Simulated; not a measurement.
# Ni4Zr2, a composed functional: a self-consistent calculation at fixed positions

Program: an electronic-structure code (development build), plane waves with its own PAW datasets. The cell is a known structure type with other elements put in, at an estimated volume. It was generated, and needn't be a real material.

## Input

Lengths are in Å, energies in eV and positions fractional. Keys for the starting density, mixing and convergence are left out.

```yaml
crystal:
  lattice:
    - [0.0, 3.407032, 3.407032]
    - [3.407032, 0.0, 3.407032]
    - [3.407032, 3.407032, 0.0]
  atoms:
    - { symbol: Ni, position: [0.625, 0.625, 0.625] }
    - { symbol: Ni, position: [0.125, 0.625, 0.625] }
    - { symbol: Ni, position: [0.625, 0.625, 0.125] }
    - { symbol: Ni, position: [0.625, 0.125, 0.625] }
    - { symbol: Zr, position: [0.0, 0.0, 0.0] }
    - { symbol: Zr, position: [0.25, 0.25, 0.25] }
kpoints:
  mp_grid: { grid: [5, 5, 5], shift: [0.0, 0.0, 0.0] }
magnetization:
  spin_polarized: false
scf:
  occupations: { method: fermi_dirac, width: 0.064 }
  lower_state_search: "off"
hamiltonian:
  pseudopotentials: { kind: paw }
  xc: { exchange: r2scan, correlation: pbe }
basis:
  ecutwfc: 500
```

## Result

- Free energy: -31769.8278 eV per cell, -5294.9713 eV per atom (its zero depends on the PAW datasets)
- Energy extrapolated to zero smearing: -31769.7998 eV per cell
- Valence electrons: 96
- k-points at the start of the run: 10
- Spin: not polarised

Electrons near each atom are the smooth valence density's integral over a sphere (radii in Å: Ni 1.38, Zr 1.40). The spheres may overlap, only waves up to 11 Å⁻¹ are summed, and the values aren't ionic charges.

| Atom | Electrons |
|---|---|
| Ni 1 | 18.15 |
| Ni 2 | 18.15 |
| Ni 3 | 18.15 |
| Ni 4 | 18.15 |
| Zr 5 | 10.22 |
| Zr 6 | 10.22 |

Long-wave Fourier components of the smooth valence density, as its integral over the cell times exp(-iG·r), in electrons:

| h k l | d, Å | Re | Im |
|---|---|---|---|
| 0 0 1 | 3.934 | -13.8 | 13.8 |
| 0 1 0 | 3.934 | -13.8 | 13.8 |
| 1 0 0 | 3.934 | -13.8 | 13.8 |
| 1 1 1 | 3.934 | -13.8 | -13.8 |
| 0 1 -1 | 2.409 | 8.66 | 0.00 |
| 1 0 -1 | 2.409 | 8.66 | 0.00 |
| 1 1 2 | 2.409 | 8.66 | 0.00 |
| 1 2 1 | 2.409 | 8.66 | 0.00 |
| 1 -1 0 | 2.409 | 8.66 | 0.00 |
| 2 1 1 | 2.409 | 8.66 | 0.00 |
| 0 1 2 | 2.054 | 18.4 | 18.4 |
| 0 2 1 | 2.054 | 18.4 | 18.4 |
| 1 0 2 | 2.054 | 18.4 | 18.4 |
| 1 1 -1 | 2.054 | 18.4 | -18.4 |

This state isn't known to be the ground state.
